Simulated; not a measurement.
# K3Ag2As2, PBEsol with spin-orbit coupling: a self-consistent calculation at fixed positions

Program: an electronic-structure code (development build), plane waves with its own PAW datasets. The cell is a crystal's, with a point defect. It was generated, and needn't be a real material.

## Input

Lengths are in Å, energies in eV and positions fractional. Keys for the starting density, mixing and convergence are left out.

```yaml
crystal:
  lattice:
    - [2.827475, 5.070546, -0.066872]
    - [-2.869028, 5.094537, 0.016344]
    - [-2.954046, 1.671513, 6.946388]
  atoms:
    - { symbol: K, position: [0.485321, 0.966874, 0.50134] }
    - { symbol: Ag, position: [0.475361, 0.533032, 0.982592] }
    - { symbol: Ag, position: [0.987592, 0.550436, 0.958346] }
    - { symbol: K, position: [0.02359, 0.837363, 0.271921] }
    - { symbol: K, position: [0.909989, 0.195477, 0.700038] }
    - { symbol: As, position: [0.74191, 0.505349, 0.26219] }
    - { symbol: As, position: [0.236917, 0.537809, 0.741707] }
kpoints:
  mp_grid: { grid: [4, 4, 3], shift: [0.0, 0.5, 0.5] }
magnetization:
  noncollinear: true
  spin_orbit: true
scf:
  occupations: { method: fermi_dirac }
hamiltonian:
  pseudopotentials: { kind: paw_fr }
  xc: pbesol
basis:
  ecutwfc: 420
```

## Result

- Free energy: -29224.2108 eV per cell, -4174.8873 eV per atom (its zero depends on the PAW datasets)
- Energy extrapolated to zero smearing: -29224.1560 eV per cell
- Valence electrons: 95
- k-points at the start of the run: 24
- Spin: spinor wavefunctions, with every site's spin moment under 0.01 μB

Electrons near each atom are the smooth valence density's integral over a sphere (radii in Å: K 1.40, Ag 1.40, As 1.40). The spheres may overlap, only waves up to 11 Å⁻¹ are summed, and the values aren't ionic charges.

| Atom | Electrons |
|---|---|
| K 1 | 7.83 |
| Ag 2 | 18.24 |
| Ag 3 | 18.24 |
| K 4 | 7.87 |
| K 5 | 7.89 |
| As 6 | 13.97 |
| As 7 | 14.39 |

Long-wave Fourier components of the smooth valence density, as its integral over the cell times exp(-iG·r), in electrons:

| h k l | d, Å | Re | Im |
|---|---|---|---|
| 0 0 1 | 6.911 | 21.2 | 6.17 |
| 1 1 0 | 4.948 | 5.97 | 1.80 |
| 0 1 1 | 4.871 | -28.9 | 1.10 |
| 1 0 0 | 4.782 | 6.28 | 0.84 |
| 1 1 1 | 4.545 | -11.9 | 5.80 |
| 1 0 -1 | 4.520 | -16.8 | -4.66 |
| 0 1 0 | 4.458 | -42.4 | 12.2 |
| 1 1 -1 | 3.647 | 19.6 | 4.89 |
| 0 1 2 | 3.631 | -9.15 | -6.25 |
| 1 0 1 | 3.527 | 21.4 | 0.81 |
| 0 0 2 | 3.455 | -0.80 | 8.61 |
| 1 0 -2 | 3.227 | -14.8 | -5.60 |
| 1 1 2 | 3.197 | -13.5 | -5.90 |
| 0 1 -1 | 3.157 | -35.0 | 11.6 |

This state isn't known to be the ground state.
